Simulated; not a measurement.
# Co2CrGa, HSE06: a self-consistent calculation at fixed positions

Program: an electronic-structure code (development build), plane waves with its own PAW datasets. The cell matches entry 1524165 of the Crystallography Open Database, at 0.979 times its volume per atom.

## Input

Lengths are in Å, energies in eV and positions fractional. Keys for the starting density, mixing and convergence are left out.

```yaml
crystal:
  lattice:
    - [0.0, 2.88242753, 2.88242753]
    - [2.88242753, 0.0, 2.88242753]
    - [2.88242753, 2.88242753, 0.0]
  atoms:
    - { symbol: Co, position: [0.25, 0.25, 0.25], spin: 3.0 }
    - { symbol: Co, position: [0.75, 0.75, 0.75], spin: 3.0 }
    - { symbol: Cr, position: [0.0, 0.0, 0.0], spin: 3.0 }
    - { symbol: Ga, position: [0.5, 0.5, 0.5] }
kpoints:
  mp_grid: { grid: [5, 5, 5], shift: [0, 0, 0] }
magnetization:
  spin_polarized: true
scf:
  occupations: { method: fermi_dirac }
hamiltonian:
  pseudopotentials: { kind: paw }
  xc: hse06
basis:
  ecutwfc: 420
```

## Result

- Free energy: -17408.6481 eV per cell, -4352.1620 eV per atom (its zero depends on the PAW datasets)
- Energy extrapolated to zero smearing: -17408.6324 eV per cell
- Valence electrons: 61
- k-points at the start of the run: 10
- Spin: collinear
- Total spin moment of the cell: about 3.0 μB

Electrons near each atom are the smooth valence density's integral over a sphere (radii in Å: Co 1.39, Cr 1.40, Ga 1.40). The spheres may overlap, only waves up to 11 Å⁻¹ are summed, and the values aren't ionic charges. The spin moments are the program's own, from other spheres that don't overlap.

| Atom | Electrons | Spin moment, μB |
|---|---|---|
| Co 1 | 16.81 | -1.82 |
| Co 2 | 16.85 | 1.65 |
| Cr 3 | 13.54 | 3.04 |
| Ga 4 | 12.50 | -0.07 |

Long-wave Fourier components of the smooth valence density, as its integral over the cell times exp(-iG·r), in electrons:

| h k l | d, Å | Re | Im |
|---|---|---|---|
| 0 0 1 | 3.328 | 0.43 | 0.04 |
| 0 1 0 | 3.328 | 0.43 | 0.04 |
| 1 0 0 | 3.328 | 0.43 | 0.04 |
| 1 1 1 | 3.328 | 0.43 | -0.04 |
| 0 1 1 | 2.882 | -6.60 | 0.00 |
| 1 0 1 | 2.882 | -6.60 | 0.00 |
| 1 1 0 | 2.882 | -6.60 | 0.00 |
| 0 1 -1 | 2.038 | 33.2 | 0.00 |
| 1 0 -1 | 2.038 | 33.2 | 0.00 |
| 1 1 2 | 2.038 | 33.2 | 0.00 |
| 1 2 1 | 2.038 | 33.2 | 0.00 |
| 1 -1 0 | 2.038 | 33.2 | 0.00 |
| 2 1 1 | 2.038 | 33.2 | 0.00 |
| 0 1 2 | 1.738 | -0.56 | -0.04 |

This state isn't known to be the ground state.
